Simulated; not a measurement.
# Br8Mg4, PBE: a self-consistent calculation at fixed positions

Program: an electronic-structure code (development build), plane waves with its own PAW datasets. The cell is a slab in vacuum. It was generated, and needn't be a real material.

## Input

Lengths are in Å, energies in eV and positions fractional. Keys for the starting density, mixing and convergence are left out.

```yaml
crystal:
  lattice:
    - [3.851377, 0.0, 0.0]
    - [-0.078879, -11.916669, 0.0]
    - [0.0, 0.0, 18.970634]
  atoms:
    - { symbol: Br, position: [0.593927, 0.000347, 0.085227] }
    - { symbol: Br, position: [0.056695, 0.98945, 0.258805] }
    - { symbol: Br, position: [0.08277, 0.511488, 0.145758] }
    - { symbol: Br, position: [0.507039, 0.497242, 0.320034] }
    - { symbol: Mg, position: [0.552571, 0.374525, 0.076865] }
    - { symbol: Mg, position: [0.062436, 0.37571, 0.25874] }
    - { symbol: Mg, position: [0.080013, 0.879071, 0.150821] }
    - { symbol: Mg, position: [0.551858, 0.864785, 0.326956] }
    - { symbol: Br, position: [0.089222, 0.238134, 0.030754] }
    - { symbol: Br, position: [0.601634, 0.245293, 0.200676] }
    - { symbol: Br, position: [0.168577, 0.750959, 0.025884] }
    - { symbol: Br, position: [0.559662, 0.756577, 0.201054] }
kpoints:
  mp_grid: { grid: [5, 2, 1], shift: [0.0, 0.0, 0.0] }
magnetization:
  spin_polarized: false
scf:
  occupations: { method: fermi_dirac }
  lower_state_search: "off"
hamiltonian:
  pseudopotentials: { kind: paw }
  xc: pbe
basis:
  ecutwfc: 420
```

## Result

- Free energy: -29973.0658 eV per cell, -2497.7555 eV per atom (its zero depends on the PAW datasets)
- Energy extrapolated to zero smearing: -29972.9816 eV per cell
- Valence electrons: 96
- k-points at the start of the run: 6
- Spin: not polarised

Electrons near each atom are the smooth valence density's integral over a sphere (radii in Å: Br 1.40, Mg 1.40). The spheres may overlap, only waves up to 11 Å⁻¹ are summed, and the values aren't ionic charges.

| Atom | Electrons |
|---|---|
| Br 1 | 6.05 |
| Br 2 | 6.13 |
| Br 3 | 6.08 |
| Br 4 | 6.09 |
| Mg 5 | 8.72 |
| Mg 6 | 8.84 |
| Mg 7 | 9.01 |
| Mg 8 | 8.66 |
| Br 9 | 6.07 |
| Br 10 | 6.11 |
| Br 11 | 5.89 |
| Br 12 | 6.14 |

Long-wave Fourier components of the smooth valence density, as its integral over the cell times exp(-iG·r), in electrons:

| h k l | d, Å | Re | Im |
|---|---|---|---|
| 0 0 1 | 18.971 | 34.0 | -68.5 |
| 0 1 0 | 11.917 | 0.69 | 1.08 |
| 0 1 1 | 10.091 | 2.82 | -5.12 |
| 0 1 -1 | 10.091 | -1.75 | -4.15 |
| 0 0 2 | 9.485 | -19.8 | -26.1 |
| 0 1 2 | 7.421 | -4.36 | -4.32 |
| 0 1 -2 | 7.421 | 4.00 | -2.63 |
| 0 0 3 | 6.324 | 4.40 | -1.26 |
| 0 2 0 | 5.958 | -0.62 | 34.2 |
| 0 2 1 | 5.684 | 19.2 | 2.19 |
| 0 2 -1 | 5.684 | -35.7 | 11.7 |
| 0 1 3 | 5.586 | -1.38 | -1.50 |
| 0 1 -3 | 5.586 | -1.69 | -0.54 |
| 0 2 2 | 5.045 | -2.22 | -8.93 |

This state isn't known to be the ground state.
